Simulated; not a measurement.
# Bi8Mg8Ba4, PBE: a self-consistent calculation at fixed positions

Program: an electronic-structure code (development build), plane waves with its own PAW datasets. The cell is strained, with displaced atoms. It was generated, and needn't be a real material.

## Input

Lengths are in Å, energies in eV and positions fractional. Keys for the starting density, mixing and convergence are left out.

```yaml
crystal:
  lattice:
    - [7.219968, 4.169238, 0.001756]
    - [-4.818596, 8.347628, 0.010771]
    - [2.402266, 4.180272, 8.173079]
  atoms:
    - { symbol: Bi, position: [0.044049, 0.189258, 0.246418] }
    - { symbol: Bi, position: [0.99314, 0.693815, 0.245384] }
    - { symbol: Bi, position: [0.541998, 0.937324, 0.258855] }
    - { symbol: Bi, position: [0.54347, 0.429203, 0.256209] }
    - { symbol: Bi, position: [0.477551, 0.560024, 0.720679] }
    - { symbol: Bi, position: [0.475591, 0.07736, 0.715099] }
    - { symbol: Bi, position: [0.985796, 0.32687, 0.687823] }
    - { symbol: Bi, position: [0.935743, 0.807765, 0.761446] }
    - { symbol: Mg, position: [0.353678, 0.859099, 0.601782] }
    - { symbol: Mg, position: [0.391035, 0.343174, 0.584402] }
    - { symbol: Mg, position: [0.883429, 0.097947, 0.603753] }
    - { symbol: Mg, position: [0.870247, 0.584029, 0.597333] }
    - { symbol: Mg, position: [0.108487, 0.389747, 0.401606] }
    - { symbol: Mg, position: [0.162865, 0.905935, 0.360677] }
    - { symbol: Mg, position: [0.64146, 0.677649, 0.343029] }
    - { symbol: Mg, position: [0.660637, 0.140796, 0.375787] }
    - { symbol: Ba, position: [0.950892, 0.988025, 0.062672] }
    - { symbol: Ba, position: [0.015982, 0.50412, 0.007699] }
    - { symbol: Ba, position: [0.517849, 0.741872, 0.998867] }
    - { symbol: Ba, position: [0.440038, 0.283982, 0.027172] }
kpoints:
  mp_grid: { grid: [3, 2, 3], shift: [0.0, 0.5, 0.5] }
magnetization:
  spin_polarized: false
scf:
  occupations: { method: fermi_dirac }
  lower_state_search: "off"
hamiltonian:
  pseudopotentials: { kind: paw }
  xc: pbe
basis:
  ecutwfc: 420
```

## Result

- Free energy: -138368.7658 eV per cell, -6918.4383 eV per atom (its zero depends on the PAW datasets)
- Energy extrapolated to zero smearing: -138368.7614 eV per cell
- Valence electrons: 240
- k-points at the start of the run: 9
- Spin: not polarised

Electrons near each atom are the smooth valence density's integral over a sphere (radii in Å: Bi 1.40, Mg 1.40, Ba 1.40). The spheres may overlap, only waves up to 11 Å⁻¹ are summed, and the values aren't ionic charges.

| Atom | Electrons |
|---|---|
| Bi 1 | 13.16 |
| Bi 2 | 13.12 |
| Bi 3 | 13.16 |
| Bi 4 | 13.09 |
| Bi 5 | 13.02 |
| Bi 6 | 13.02 |
| Bi 7 | 13.16 |
| Bi 8 | 13.00 |
| Mg 9 | 8.84 |
| Mg 10 | 8.95 |
| Mg 11 | 8.90 |
| Mg 12 | 8.91 |
| Mg 13 | 9.16 |
| Mg 14 | 8.80 |
| Mg 15 | 9.04 |
| Mg 16 | 8.95 |
| Ba 17 | 7.47 |
| Ba 18 | 7.39 |
| Ba 19 | 7.39 |
| Ba 20 | 7.43 |

Long-wave Fourier components of the smooth valence density, as the integral over the cell of the density times exp(-iG·r), in electrons:

| h k l | d, Å | Re | Im |
|---|---|---|---|
| 0 1 0 | 9.239 | -1.11 | -1.00 |
| 0 0 1 | 8.169 | -33.6 | -11.9 |
| 1 0 1 | 7.428 | 4.28 | -2.12 |
| 1 0 0 | 7.425 | 1.42 | 7.17 |
| 0 1 1 | 7.226 | -0.57 | 4.03 |
| 1 1 1 | 6.194 | -2.22 | 8.17 |
| 1 -1 0 | 6.192 | 8.70 | 0.99 |
| 1 -1 1 | 5.454 | 10.1 | -5.51 |
| 1 1 0 | 5.453 | -10.6 | 0.45 |
| 0 1 -1 | 5.404 | -1.83 | 15.0 |
| 0 2 1 | 4.625 | -0.16 | 1.91 |
| 0 2 0 | 4.620 | -1.53 | 5.76 |
| 1 0 2 | 4.561 | 0.61 | -13.4 |
| 1 0 -1 | 4.559 | -2.84 | 2.47 |

This state isn't known to be the ground state.
